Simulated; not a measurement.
# S4Nb2Na2, PBEsol: a self-consistent calculation at fixed positions

Program: an electronic-structure code (development build), plane waves with its own PAW datasets. The cell matches entry 1538424 of the Crystallography Open Database, at 0.988 times its volume per atom.

## Input

Lengths are in Å, energies in eV and positions fractional. Keys for the starting density, mixing and convergence are left out.

```yaml
crystal:
  lattice:
    - [1.676183, 2.903233, 0.0]
    - [-1.676183, 2.903233, 0.0]
    - [0.0, 0.0, 14.461188]
  atoms:
    - { symbol: S, position: [0.3333, 0.3334, 0.142] }
    - { symbol: S, position: [0.6666, 0.6667, 0.642] }
    - { symbol: S, position: [0.3333, 0.3334, 0.358] }
    - { symbol: S, position: [0.6667, 0.6667, 0.858] }
    - { symbol: Nb, position: [0.0, 0.0, 0.25], spin: 1, spin_axis: [0.72363, -0.02368, 0.68978] }
    - { symbol: Nb, position: [0.0, 0.0, 0.75], spin: 1, spin_axis: [0.45956, -0.25447, 0.85091] }
    - { symbol: Na, position: [0.0, 0.0, 0.0] }
    - { symbol: Na, position: [0.0, 0.0, 0.5] }
kpoints:
  mp_grid: { grid: [6, 6, 2], shift: [0.0, 0.0, 0.5] }
magnetization:
  noncollinear: true
  spin_orbit: false
scf:
  occupations: { method: cold, width: 0.1128 }
hamiltonian:
  pseudopotentials: { kind: paw }
  xc: pbesol
basis:
  ecutwfc: 420
```

## Result

- Free energy: -15492.6879 eV per cell, -1936.5860 eV per atom (its zero depends on the PAW datasets)
- Energy extrapolated to zero smearing: -15492.6879 eV per cell
- Valence electrons: 68
- k-points at the start of the run: 21
- Spin: spinor wavefunctions, with every site's spin moment under 0.01 μB

Electrons near each atom are the smooth valence density's integral over a sphere (radii in Å: S 1.32, Nb 1.40, Na 1.40). The spheres may overlap, only waves up to 11 Å⁻¹ are summed, and the values aren't ionic charges.

| Atom | Electrons |
|---|---|
| S 1 | 5.52 |
| S 2 | 5.52 |
| S 3 | 5.52 |
| S 4 | 5.52 |
| Nb 5 | 11.50 |
| Nb 6 | 11.50 |
| Na 7 | 8.36 |
| Na 8 | 8.36 |

Long-wave Fourier components of the smooth valence density, as its integral over the cell times exp(-iG·r), in electrons:

| h k l | d, Å | Re | Im |
|---|---|---|---|
| 0 0 2 | 7.231 | -10.7 | 0.00 |
| 0 0 4 | 3.615 | 17.8 | 0.00 |
| 0 1 0 | 2.903 | 21.2 | 0.00 |
| 1 0 0 | 2.903 | 21.2 | 0.00 |
| 1 1 0 | 2.903 | 21.2 | 0.00 |
| 0 1 1 | 2.846 | -6.41 | 0.00 |
| 0 1 -1 | 2.846 | 6.41 | 0.00 |
| 1 0 1 | 2.846 | -6.41 | 0.00 |
| 1 0 -1 | 2.846 | 6.42 | 0.00 |
| 1 1 1 | 2.846 | 6.41 | 0.00 |
| 1 1 -1 | 2.846 | -6.42 | 0.00 |
| 0 1 2 | 2.694 | 1.75 | 0.00 |
| 0 1 -2 | 2.694 | 1.75 | 0.00 |
| 1 0 2 | 2.694 | 1.75 | 0.00 |

This state isn't known to be the ground state.
